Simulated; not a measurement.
# BeK4Sb2, PBE0: a self-consistent calculation at fixed positions

Program: an electronic-structure code (development build), plane waves with its own PAW datasets. The cell is a known structure type with other elements put in, then strained and with its atoms displaced. It was generated, and needn't be a real material.

## Input

Lengths are in Å, energies in eV and positions fractional. Keys for the starting density, mixing and convergence are left out.

```yaml
crystal:
  lattice:
    - [2.951792, 5.060717, 0.018376]
    - [-2.95896, 5.064855, 0.002571]
    - [0.026316, -3.356879, 8.534673]
  atoms:
    - { symbol: Be, position: [0.018664, 0.993906, 8.2e-05] }
    - { symbol: K, position: [0.360017, 0.377563, 0.11811] }
    - { symbol: K, position: [0.692683, 0.651998, 0.884209] }
    - { symbol: Sb, position: [0.146376, 0.076705, 0.264269] }
    - { symbol: Sb, position: [0.833225, 0.93488, 0.739112] }
    - { symbol: K, position: [0.246716, 0.216203, 0.627355] }
    - { symbol: K, position: [0.853682, 0.746071, 0.3489] }
kpoints:
  mp_grid: { grid: [2, 2, 1], shift: [0, 0, 0] }
magnetization:
  spin_polarized: false
scf:
  occupations: { method: fermi_dirac, width: 0.0147 }
hamiltonian:
  pseudopotentials: { kind: paw }
  xc: pbe0
basis:
  ecutwfc: 420
```

## Result

The hybrid ran on the mesh above. Its free energy and density were then corrected to a 4×4×2 mesh, by adding the change that a PBE run showed between the two meshes.

- Free energy: -19226.0899 eV per cell, -2746.5843 eV per atom (its zero depends on the PAW datasets)
- Valence electrons: 68
- k-points at the start of the run: 4
- Spin: not polarised

Electrons near each atom are the smooth valence density's integral over a sphere (radii in Å: Be 1.31, K 1.40, Sb 1.40). The spheres may overlap, only waves up to 11 Å⁻¹ are summed, and the values aren't ionic charges.

| Atom | Electrons |
|---|---|
| Be 1 | 1.82 |
| K 2 | 7.84 |
| K 3 | 7.88 |
| Sb 4 | 13.26 |
| Sb 5 | 13.27 |
| K 6 | 7.90 |
| K 7 | 7.85 |

Long-wave Fourier components of the smooth valence density, as its integral over the cell times exp(-iG·r), in electrons:

| h k l | d, Å | Re | Im |
|---|---|---|---|
| 0 0 1 | 8.541 | 1.12 | -0.82 |
| 1 0 0 | 5.010 | 12.4 | 0.49 |
| 0 1 0 | 5.007 | 15.9 | 0.21 |
| 1 1 -1 | 4.963 | 17.1 | 2.87 |
| 0 1 -1 | 4.749 | -0.95 | -0.69 |
| 1 0 -1 | 4.728 | 11.1 | 5.63 |
| 1 1 0 | 4.715 | -11.7 | 3.54 |
| 0 0 2 | 4.271 | -22.7 | 0.14 |
| 1 0 1 | 4.004 | -23.8 | -0.63 |
| 0 1 1 | 3.989 | -13.7 | 3.45 |
| 1 1 -2 | 3.964 | -10.4 | 0.10 |
| 0 1 -2 | 3.623 | 0.32 | -0.66 |
| 1 1 1 | 3.609 | -4.91 | -2.85 |
| 1 0 -2 | 3.603 | 5.32 | -7.17 |

This state isn't known to be the ground state.
